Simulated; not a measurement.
# Mg3Sb2, a composed functional: a self-consistent calculation at fixed positions

Program: an electronic-structure code (development build), plane waves with its own PAW datasets. The cell is strained, with displaced atoms. It was generated, and needn't be a real material.

## Input

Lengths are in Å, energies in eV and positions fractional. Keys for the starting density, mixing and convergence are left out.

```yaml
crystal:
  lattice:
    - [4.653195, -0.036416, -0.017368]
    - [-2.358135, 3.976642, -0.002107]
    - [-0.027458, -0.0197, 7.197256]
  atoms:
    - { symbol: Mg, position: [0.287791, 0.629228, 0.628386] }
    - { symbol: Mg, position: [0.662529, 0.257881, 0.36074] }
    - { symbol: Sb, position: [0.372623, 0.670439, 0.231371] }
    - { symbol: Sb, position: [0.723903, 0.362231, 0.760663] }
    - { symbol: Mg, position: [0.076724, 0.092235, 0.040639] }
kpoints:
  mp_grid: { grid: [5, 5, 3], shift: [0.5, 0.5, 0.5] }
magnetization:
  spin_polarized: false
scf:
  occupations: { method: fermi_dirac }
  lower_state_search: "off"
hamiltonian:
  pseudopotentials: { kind: paw }
  xc:
    exchange: { pbe: { weight: 1.0, kappa: 0.505, mu: 0.1798 } }
    correlation: pbesol
basis:
  ecutwfc: 420
```

## Result

- Free energy: -18661.1037 eV per cell, -3732.2207 eV per atom (its zero depends on the PAW datasets)
- Energy extrapolated to zero smearing: -18661.0999 eV per cell
- Valence electrons: 60
- k-points at the start of the run: 38
- Spin: not polarised

Electrons near each atom are the smooth valence density's integral over a sphere (radii in Å: Mg 1.40, Sb 1.40). The spheres may overlap, only waves up to 11 Å⁻¹ are summed, and the values aren't ionic charges.

| Atom | Electrons |
|---|---|
| Mg 1 | 9.03 |
| Mg 2 | 9.01 |
| Sb 3 | 13.35 |
| Sb 4 | 13.27 |
| Mg 5 | 8.76 |

Long-wave Fourier components of the smooth valence density, as its integral over the cell times exp(-iG·r), in electrons:

| h k l | d, Å | Re | Im |
|---|---|---|---|
| 0 0 1 | 7.197 | -0.90 | -2.58 |
| 1 -1 0 | 4.039 | -13.4 | 5.11 |
| 1 0 0 | 3.984 | -8.42 | -1.63 |
| 0 1 0 | 3.958 | -11.6 | -5.17 |
| 0 0 2 | 3.599 | -15.2 | -4.87 |
| 1 -1 -1 | 3.528 | 3.62 | 3.32 |
| 1 -1 1 | 3.517 | 22.9 | -3.92 |
| 1 0 -1 | 3.499 | 17.0 | -8.05 |
| 0 1 -1 | 3.476 | 3.23 | 4.30 |
| 1 0 1 | 3.472 | 1.48 | 2.78 |
| 0 1 1 | 3.460 | 14.4 | -9.17 |
| 1 -1 -2 | 2.692 | 2.14 | 4.85 |
| 1 0 -2 | 2.683 | 28.6 | -1.90 |
| 1 -1 2 | 2.682 | 26.6 | -5.62 |

This state isn't known to be the ground state.
